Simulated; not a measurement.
# S5SeYb4, PBE: a self-consistent calculation at fixed positions

Program: an electronic-structure code (development build), plane waves with its own PAW datasets. The cell is a crystal's, with a point defect. It was generated, and needn't be a real material.

## Input

Lengths are in Å, energies in eV and positions fractional. Keys for the starting density, mixing and convergence are left out.

```yaml
crystal:
  lattice:
    - [3.241281, -6.058588, -0.012214]
    - [-0.071783, 3.828072, -5.638975]
    - [3.776327, 5.851528, -0.036765]
  atoms:
    - { symbol: S, position: [0.52786, 0.749199, 0.741458] }
    - { symbol: S, position: [0.220317, 0.043778, 0.719808] }
    - { symbol: Se, position: [0.998108, 0.443721, 0.801667] }
    - { symbol: S, position: [0.43171, 0.276796, 0.229916] }
    - { symbol: S, position: [0.774976, 0.00712, 0.217675] }
    - { symbol: S, position: [0.060458, 0.568433, 0.25882] }
    - { symbol: Yb, position: [0.380846, 0.659177, 0.072898] }
    - { symbol: Yb, position: [0.172918, 0.870014, 0.421781] }
    - { symbol: Yb, position: [0.637742, 0.344341, 0.973472] }
    - { symbol: Yb, position: [0.865345, 0.158694, 0.551707] }
kpoints:
  mp_grid: { grid: [3, 3, 3], shift: [0.0, 0.5, 0.5] }
magnetization:
  spin_polarized: false
scf:
  occupations: { method: fermi_dirac }
  lower_state_search: "off"
hamiltonian:
  pseudopotentials: { kind: paw }
  xc: pbe
basis:
  ecutwfc: 420
```

## Result

- Free energy: -65174.0162 eV per cell, -6517.4016 eV per atom (its zero depends on the PAW datasets)
- Energy extrapolated to zero smearing: -65173.6795 eV per cell
- Valence electrons: 142
- k-points at the start of the run: 14
- Spin: not polarised

Electrons near each atom are the smooth valence density's integral over a sphere (radii in Å: S 1.32, Se 1.40, Yb 1.40). The spheres may overlap, only waves up to 11 Å⁻¹ are summed, and the values aren't ionic charges.

| Atom | Electrons |
|---|---|
| S 1 | 5.42 |
| S 2 | 5.40 |
| Se 3 | 15.10 |
| S 4 | 5.53 |
| S 5 | 5.47 |
| S 6 | 5.48 |
| Yb 7 | 22.20 |
| Yb 8 | 22.19 |
| Yb 9 | 22.14 |
| Yb 10 | 22.09 |

Long-wave Fourier components of the smooth valence density, as its integral over the cell times exp(-iG·r), in electrons:

| h k l | d, Å | Re | Im |
|---|---|---|---|
| 0 0 1 | 5.806 | 5.85 | -0.34 |
| 0 1 0 | 5.633 | -6.37 | -6.45 |
| 1 0 0 | 5.628 | 5.90 | -3.99 |
| 1 -1 -1 | 5.577 | 6.31 | 5.43 |
| 1 -1 0 | 4.940 | -32.7 | 6.33 |
| 1 0 -1 | 4.927 | -25.8 | -6.85 |
| 0 1 1 | 4.838 | -26.2 | -7.90 |
| 0 1 -1 | 3.544 | -61.3 | 6.96 |
| 1 0 1 | 3.508 | -54.2 | 16.8 |
| 1 -1 -2 | 3.478 | -46.4 | 4.34 |
| 2 -1 -1 | 3.435 | 59.6 | 0.57 |
| 1 1 0 | 3.426 | 54.5 | -11.6 |
| 1 -2 -1 | 3.407 | 55.2 | -6.60 |
| 1 -1 1 | 3.027 | -7.36 | -6.16 |

This state isn't known to be the ground state.
